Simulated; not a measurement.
# Nb6In2, PBE: a self-consistent calculation at fixed positions

Program: an electronic-structure code (development build), plane waves with its own PAW datasets. The cell is a known structure type with other elements put in, at an estimated volume. It was generated, and needn't be a real material.

## Input

Lengths are in Å, energies in eV and positions fractional. Keys for the starting density, mixing and convergence are left out.

```yaml
crystal:
  lattice:
    - [5.249613, 0.0, 0.0]
    - [0.0, 5.249613, 0.0]
    - [0.0, 0.0, 5.249613]
  atoms:
    - { symbol: Nb, position: [0.25, 0.0, 0.5] }
    - { symbol: Nb, position: [0.5, 0.75, 0.0] }
    - { symbol: Nb, position: [0.75, 0.0, 0.5] }
    - { symbol: Nb, position: [0.5, 0.25, 0.0] }
    - { symbol: Nb, position: [0.0, 0.5, 0.75] }
    - { symbol: Nb, position: [0.0, 0.5, 0.25] }
    - { symbol: In, position: [0.0, 0.0, 0.0] }
    - { symbol: In, position: [0.5, 0.5, 0.5] }
kpoints:
  mp_grid: { grid: [4, 4, 4], shift: [0.5, 0.5, 0.5] }
magnetization:
  spin_polarized: false
scf:
  occupations: { method: fermi_dirac }
  lower_state_search: "off"
hamiltonian:
  pseudopotentials: { kind: paw }
  xc: pbe
basis:
  ecutwfc: 420
```

## Result

- Free energy: -38509.2835 eV per cell, -4813.6604 eV per atom (its zero depends on the PAW datasets)
- Energy extrapolated to zero smearing: -38509.0965 eV per cell
- Valence electrons: 104
- k-points at the start of the run: 4
- Spin: not polarised

Electrons near each atom are the smooth valence density's integral over a sphere (radii in Å: Nb 1.40, In 1.40). The spheres may overlap, only waves up to 11 Å⁻¹ are summed, and the values aren't ionic charges.

| Atom | Electrons |
|---|---|
| Nb 1 | 11.48 |
| Nb 2 | 11.48 |
| Nb 3 | 11.48 |
| Nb 4 | 11.48 |
| Nb 5 | 11.48 |
| Nb 6 | 11.48 |
| In 7 | 11.91 |
| In 8 | 11.91 |

Long-wave Fourier components of the smooth valence density, as its integral over the cell times exp(-iG·r), in electrons:

| h k l | d, Å | Re | Im |
|---|---|---|---|
| 0 1 1 | 3.712 | 1.13 | 0.00 |
| 0 1 -1 | 3.712 | 1.13 | 0.00 |
| 1 0 1 | 3.712 | 1.13 | 0.00 |
| 1 0 -1 | 3.712 | 1.13 | 0.00 |
| 1 1 0 | 3.712 | 1.13 | 0.00 |
| 1 -1 0 | 3.712 | 1.13 | 0.00 |
| 0 0 2 | 2.625 | 24.9 | 0.00 |
| 0 2 0 | 2.625 | 24.9 | 0.00 |
| 2 0 0 | 2.625 | 24.9 | 0.00 |
| 0 1 2 | 2.348 | 19.5 | 0.00 |
| 0 1 -2 | 2.348 | 19.5 | 0.00 |
| 0 2 1 | 2.348 | -19.5 | 0.00 |
| 0 2 -1 | 2.348 | -19.5 | 0.00 |
| 1 0 2 | 2.348 | -19.5 | 0.00 |

This state isn't known to be the ground state.
